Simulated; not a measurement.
# In4Li4O8, PBE: a self-consistent calculation at fixed positions

Program: an electronic-structure code (development build), plane waves with its own PAW datasets. The cell is a slab in vacuum. It was generated, and needn't be a real material.

## Input

Lengths are in Å, energies in eV and positions fractional. Keys for the starting density, mixing and convergence are left out.

```yaml
crystal:
  lattice:
    - [4.352746, 0.0, 0.0]
    - [-2.175077, 5.140477, 0.0]
    - [0.0, 0.0, 24.20547358]
  atoms:
    - { symbol: In, position: [0.164692, 0.292833, 0.47880585] }
    - { symbol: In, position: [0.349467, 0.662875, 0.64327752] }
    - { symbol: In, position: [0.851911, 0.719323, 0.44533356] }
    - { symbol: In, position: [0.990994, 0.092371, 0.6150709] }
    - { symbol: Li, position: [0.566515, 0.153553, 0.39502963] }
    - { symbol: Li, position: [0.689665, 0.468892, 0.56262576] }
    - { symbol: Li, position: [0.261986, 0.49079, 0.36872612] }
    - { symbol: Li, position: [0.469238, 0.899083, 0.51985375] }
    - { symbol: O, position: [0.808652, 0.569858, 0.35672248] }
    - { symbol: O, position: [0.91484, 0.89729, 0.52024602] }
    - { symbol: O, position: [0.671785, 0.335872, 0.49020053] }
    - { symbol: O, position: [0.852366, 0.658646, 0.63978563] }
    - { symbol: O, position: [0.051688, 0.132491, 0.40072354] }
    - { symbol: O, position: [0.238939, 0.475741, 0.55686932] }
    - { symbol: O, position: [0.326134, 0.697353, 0.43637387] }
    - { symbol: O, position: [0.560284, 0.107991, 0.60514681] }
kpoints:
  mp_grid: { grid: [5, 4, 1], shift: [0.5, 0.5, 0.0] }
magnetization:
  spin_polarized: false
scf:
  occupations: { method: fermi_dirac }
hamiltonian:
  pseudopotentials: { kind: paw }
  xc: pbe
basis:
  ecutwfc: 420
efield:
  axis: 3
  dipole_correction: true
```

## Result

- Free energy: -27749.7832 eV per cell, -1734.3614 eV per atom (its zero depends on the PAW datasets)
- Energy extrapolated to zero smearing: -27749.6469 eV per cell
- Valence electrons: 112
- k-points at the start of the run: 10
- Spin: not polarised

Electrons near each atom are the smooth valence density's integral over a sphere (radii in Å: In 1.40, Li 1.40, O 0.95). The spheres may overlap, only waves up to 11 Å⁻¹ are summed, and the values aren't ionic charges.

| Atom | Electrons |
|---|---|
| In 1 | 11.73 |
| In 2 | 11.42 |
| In 3 | 11.65 |
| In 4 | 11.53 |
| Li 5 | 2.68 |
| Li 6 | 3.56 |
| Li 7 | 3.15 |
| Li 8 | 3.06 |
| O 9 | 5.39 |
| O 10 | 5.66 |
| O 11 | 5.67 |
| O 12 | 5.56 |
| O 13 | 5.60 |
| O 14 | 5.61 |
| O 15 | 5.64 |
| O 16 | 5.62 |

Long-wave Fourier components of the smooth valence density, as its integral over the cell times exp(-iG·r), in electrons:

| h k l | d, Å | Re | Im |
|---|---|---|---|
| 0 0 1 | 24.206 | -92.7 | 10.2 |
| 0 0 2 | 12.103 | 46.8 | -10.9 |
| 0 0 3 | 8.069 | -1.68 | 0.38 |
| 0 0 4 | 6.051 | -20.1 | 14.4 |
| 0 1 0 | 5.141 | -8.72 | 4.63 |
| 0 1 1 | 5.028 | 3.45 | 3.08 |
| 0 1 -1 | 5.028 | 8.83 | -5.46 |
| 0 0 5 | 4.841 | 14.8 | -23.8 |
| 0 1 2 | 4.731 | -0.02 | -12.5 |
| 0 1 -2 | 4.731 | -2.14 | 0.79 |
| 0 1 3 | 4.335 | 3.82 | 15.8 |
| 0 1 -3 | 4.335 | -6.04 | 3.80 |
| 0 0 6 | 4.034 | 3.85 | 22.4 |
| 1 0 0 | 4.009 | 14.1 | -0.29 |

This state isn't known to be the ground state.
